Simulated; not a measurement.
# Y4F4S4, r2SCAN: a self-consistent calculation at fixed positions

Program: an electronic-structure code (development build), plane waves with its own PAW datasets. The cell is a slab in vacuum. It was generated, and needn't be a real material.

## Input

Lengths are in Å, energies in eV and positions fractional. Keys for the starting density, mixing and convergence are left out.

```yaml
crystal:
  lattice:
    - [4.171805, 0.0, 0.0]
    - [-2.083465, -3.600492, 0.0]
    - [0.0, 0.0, 32.63924282]
  atoms:
    - { symbol: "Y", position: [0.666755, 0.308235, 0.64842463] }
    - { symbol: "Y", position: [0.301128, 0.642818, 0.39058083] }
    - { symbol: F, position: [0.668113, 0.358946, 0.39024119] }
    - { symbol: F, position: [0.35241, 0.688231, 0.6507203] }
    - { symbol: S, position: [0.666346, 0.328203, 0.56175357] }
    - { symbol: S, position: [0.355541, 0.707375, 0.30614622] }
    - { symbol: S, position: [0.703673, 0.317167, 0.73957729] }
    - { symbol: S, position: [0.372247, 0.677989, 0.47916002] }
    - { symbol: F, position: [0.991194, 0.957192, 0.65869504] }
    - { symbol: F, position: [0.986468, 0.007947, 0.39546479] }
    - { symbol: "Y", position: [0.025622, 0.005412, 0.53045897] }
    - { symbol: "Y", position: [0.972793, 0.011915, 0.26042271] }
kpoints:
  mp_grid: { grid: [5, 5, 1], shift: [0.5, 0.5, 0.0] }
magnetization:
  spin_polarized: false
scf:
  occupations: { method: fermi_dirac }
  lower_state_search: "off"
hamiltonian:
  pseudopotentials: { kind: paw }
  xc: r2scan
efield:
  axis: 3
  dipole_correction: true
  amplitude: -0.152
basis:
  ecutwfc: 500
```

## Result

- Free energy: -22320.7098 eV per cell, -1860.0591 eV per atom (its zero depends on the PAW datasets)
- Energy extrapolated to zero smearing: -22320.6101 eV per cell
- Valence electrons: 96
- k-points at the start of the run: 13
- Spin: not polarised

Electrons near each atom are the smooth valence density's integral over a sphere (radii in Å: Y 1.40, F 0.96, S 1.32). The spheres may overlap, only waves up to 11 Å⁻¹ are summed, and the values aren't ionic charges.

| Atom | Electrons |
|---|---|
| Y 1 | 8.61 |
| Y 2 | 8.63 |
| F 3 | 6.76 |
| F 4 | 6.76 |
| S 5 | 5.55 |
| S 6 | 5.38 |
| S 7 | 4.81 |
| S 8 | 5.31 |
| F 9 | 6.74 |
| F 10 | 6.75 |
| Y 11 | 8.80 |
| Y 12 | 8.62 |

Long-wave Fourier components of the smooth valence density, as its integral over the cell times exp(-iG·r), in electrons:

| h k l | d, Å | Re | Im |
|---|---|---|---|
| 0 0 1 | 32.639 | -59.0 | -2.27 |
| 0 0 2 | 16.320 | -4.05 | -1.15 |
| 0 0 3 | 10.880 | 25.6 | 0.72 |
| 0 0 4 | 8.160 | -11.8 | 8.33 |
| 0 0 5 | 6.528 | 2.94 | -10.3 |
| 0 0 6 | 5.440 | -0.47 | -8.23 |
| 0 0 7 | 4.663 | -11.4 | 33.5 |
| 0 0 8 | 4.080 | 19.8 | -39.3 |
| 0 0 9 | 3.627 | -7.85 | 18.5 |
| 1 0 0 | 3.611 | 5.11 | 1.90 |
| 1 -1 0 | 3.609 | 3.62 | 0.98 |
| 0 1 0 | 3.600 | 6.36 | 0.90 |
| 1 0 1 | 3.589 | -8.44 | -4.15 |
| 1 0 -1 | 3.589 | 4.83 | 5.78 |

This state isn't known to be the ground state.
